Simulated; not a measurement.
# NbCrF6, r2SCAN +U: a self-consistent calculation at fixed positions

Program: an electronic-structure code (development build), plane waves with its own PAW datasets. The cell is strained, with displaced atoms. It was generated, and needn't be a real material.

## Input

Lengths are in Å, energies in eV and positions fractional. Keys for the starting density, mixing and convergence are left out.

```yaml
crystal:
  lattice:
    - [0.017347, 5.581418, -0.010023]
    - [5.573843, 0.017347, 0.022704]
    - [2.778275, 2.807028, -4.274015]
  atoms:
    - { symbol: Nb, position: [0.012254, 0.001748, 0.998524] }
    - { symbol: Cr, position: [0.490507, 0.48594, 0.012568] }
    - { symbol: F, position: [0.249974, 0.233267, 0.003063] }
    - { symbol: F, position: [0.251799, 0.76227, 0.989881] }
    - { symbol: F, position: [0.762028, 0.756672, 0.999516] }
    - { symbol: F, position: [0.752589, 0.243228, 0.99942] }
    - { symbol: F, position: [0.206418, 0.198617, 0.575401] }
    - { symbol: F, position: [0.787803, 0.787393, 0.431753] }
kpoints:
  mp_grid: { grid: [4, 4, 4], shift: [0.5, 0.5, 0.0] }
magnetization:
  spin_polarized: true
scf:
  occupations: { method: fermi_dirac, width: 0.0176 }
hamiltonian:
  pseudopotentials: { kind: paw }
  xc: r2scan
  hubbard:
    projectors: all-electron-ortho-atomic
    sites:
      - { species: Cr, l: d, u_eff: 5.46 }
      - { species: Nb, l: d, u_eff: 3.41 }
basis:
  ecutwfc: 500
```

## Result

- Free energy: -12807.0622 eV per cell, -1600.8828 eV per atom (its zero depends on the PAW datasets)
- Energy extrapolated to zero smearing: -12807.0622 eV per cell
- Valence electrons: 69
- k-points at the start of the run: 32
- Spin: collinear
- Total spin moment of the cell: about 3.0 μB

Electrons near each atom are the smooth valence density's integral over a sphere (radii in Å: Nb 1.40, Cr 1.40, F 0.96). The spheres may overlap, only waves up to 11 Å⁻¹ are summed, and the values aren't ionic charges. The spin moments are the program's own, from other spheres that don't overlap.

| Atom | Electrons | Spin moment, μB |
|---|---|---|
| Nb 1 | 12.62 | -0.41 |
| Cr 2 | 13.08 | 3.15 |
| F 3 | 6.87 | -0.03 |
| F 4 | 6.86 | -0.03 |
| F 5 | 6.82 | -0.03 |
| F 6 | 6.83 | -0.02 |
| F 7 | 6.84 | 0.02 |
| F 8 | 6.82 | 0.02 |

Long-wave Fourier components of the smooth valence density, as its integral over the cell times exp(-iG·r), in electrons:

| h k l | d, Å | Re | Im |
|---|---|---|---|
| 0 1 0 | 4.688 | 3.22 | -0.89 |
| 1 0 1 | 4.683 | 1.16 | -0.38 |
| 1 0 0 | 4.668 | 1.67 | -1.26 |
| 0 1 1 | 4.654 | 1.30 | -0.05 |
| 0 0 1 | 4.280 | 33.6 | -0.20 |
| 1 1 1 | 3.956 | 31.2 | 0.78 |
| 1 -1 0 | 3.932 | 31.1 | -2.07 |
| 1 1 0 | 2.910 | 6.10 | -0.07 |
| 1 -1 1 | 2.908 | 5.83 | -2.13 |
| 1 1 2 | 2.901 | 5.43 | -0.08 |
| 1 -1 -1 | 2.884 | 5.57 | -0.33 |
| 2 0 1 | 2.791 | 4.39 | 0.44 |
| 0 2 1 | 2.787 | 4.42 | 0.92 |
| 0 1 -1 | 2.548 | -7.54 | -1.97 |

This state isn't known to be the ground state.
